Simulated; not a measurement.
# Ga4AsW2, RPBE with spin-orbit coupling: a self-consistent calculation at fixed positions

Program: an electronic-structure code (development build), plane waves with its own PAW datasets. The cell is a known structure type with other elements put in, at an estimated volume. It was generated, and needn't be a real material.

## Input

Lengths are in Å, energies in eV and positions fractional. Keys for the starting density, mixing and convergence are left out.

```yaml
crystal:
  lattice:
    - [0.0, 0.0, 5.20683885]
    - [3.2735372, -3.2735372, 2.60341893]
    - [3.2735372, 3.2735372, -2.60341893]
  atoms:
    - { symbol: Ga, position: [0.302, 0.0, 0.604] }
    - { symbol: Ga, position: [0.302, 0.396, 0.0] }
    - { symbol: Ga, position: [0.698, 0.0, 0.396] }
    - { symbol: Ga, position: [0.698, 0.604, 0.0] }
    - { symbol: As, position: [0.0, 0.0, 0.0] }
    - { symbol: W, position: [0.75, 0.5, 0.5], spin: 1, spin_axis: [0.61633, 0.61633, -0.49017] }
    - { symbol: W, position: [0.25, 0.5, 0.5], spin: 1, spin_axis: [0.61633, 0.61633, -0.49017] }
kpoints:
  mp_grid: { grid: [5, 4, 4], shift: [0.0, 0.5, 0.5] }
magnetization:
  noncollinear: true
  spin_orbit: true
scf:
  occupations: { method: fermi_dirac, width: 0.0968 }
hamiltonian:
  pseudopotentials: { kind: paw_fr }
  xc: rpbe
basis:
  ecutwfc: 420
```

## Result

- Free energy: -40858.0767 eV per cell, -5836.8681 eV per atom (its zero depends on the PAW datasets)
- Energy extrapolated to zero smearing: -40858.0119 eV per cell
- Valence electrons: 95
- k-points at the start of the run: 40
- Spin: spinor wavefunctions, with every site's spin moment under 0.01 μB

Electrons near each atom are the smooth valence density's integral over a sphere (radii in Å: Ga 1.40, As 1.40, W 1.40). The spheres may overlap, only waves up to 11 Å⁻¹ are summed, and the values aren't ionic charges.

| Atom | Electrons |
|---|---|
| Ga 1 | 12.43 |
| Ga 2 | 12.43 |
| Ga 3 | 12.43 |
| Ga 4 | 12.43 |
| As 5 | 13.78 |
| W 6 | 12.63 |
| W 7 | 12.63 |

Long-wave Fourier components of the smooth valence density, as its integral over the cell times exp(-iG·r), in electrons:

| h k l | d, Å | Re | Im |
|---|---|---|---|
| 0 1 0 | 4.630 | -4.17 | 0.00 |
| 0 0 1 | 4.630 | -4.17 | 0.00 |
| 1 0 0 | 4.075 | -1.62 | 0.00 |
| 1 1 0 | 4.075 | -1.63 | 0.00 |
| 1 0 -1 | 4.075 | -1.63 | 0.00 |
| 1 1 -1 | 4.075 | -1.63 | 0.00 |
| 0 1 1 | 3.273 | -3.47 | 0.00 |
| 0 1 -1 | 3.273 | -3.47 | 0.00 |
| 2 1 -1 | 2.603 | 30.2 | 0.00 |
| 1 0 1 | 2.552 | 17.3 | 0.00 |
| 1 1 1 | 2.552 | 17.3 | 0.00 |
| 1 2 0 | 2.552 | 17.3 | 0.00 |
| 1 -1 0 | 2.552 | 17.3 | 0.00 |
| 1 2 -1 | 2.552 | 17.3 | 0.00 |

This state isn't known to be the ground state.
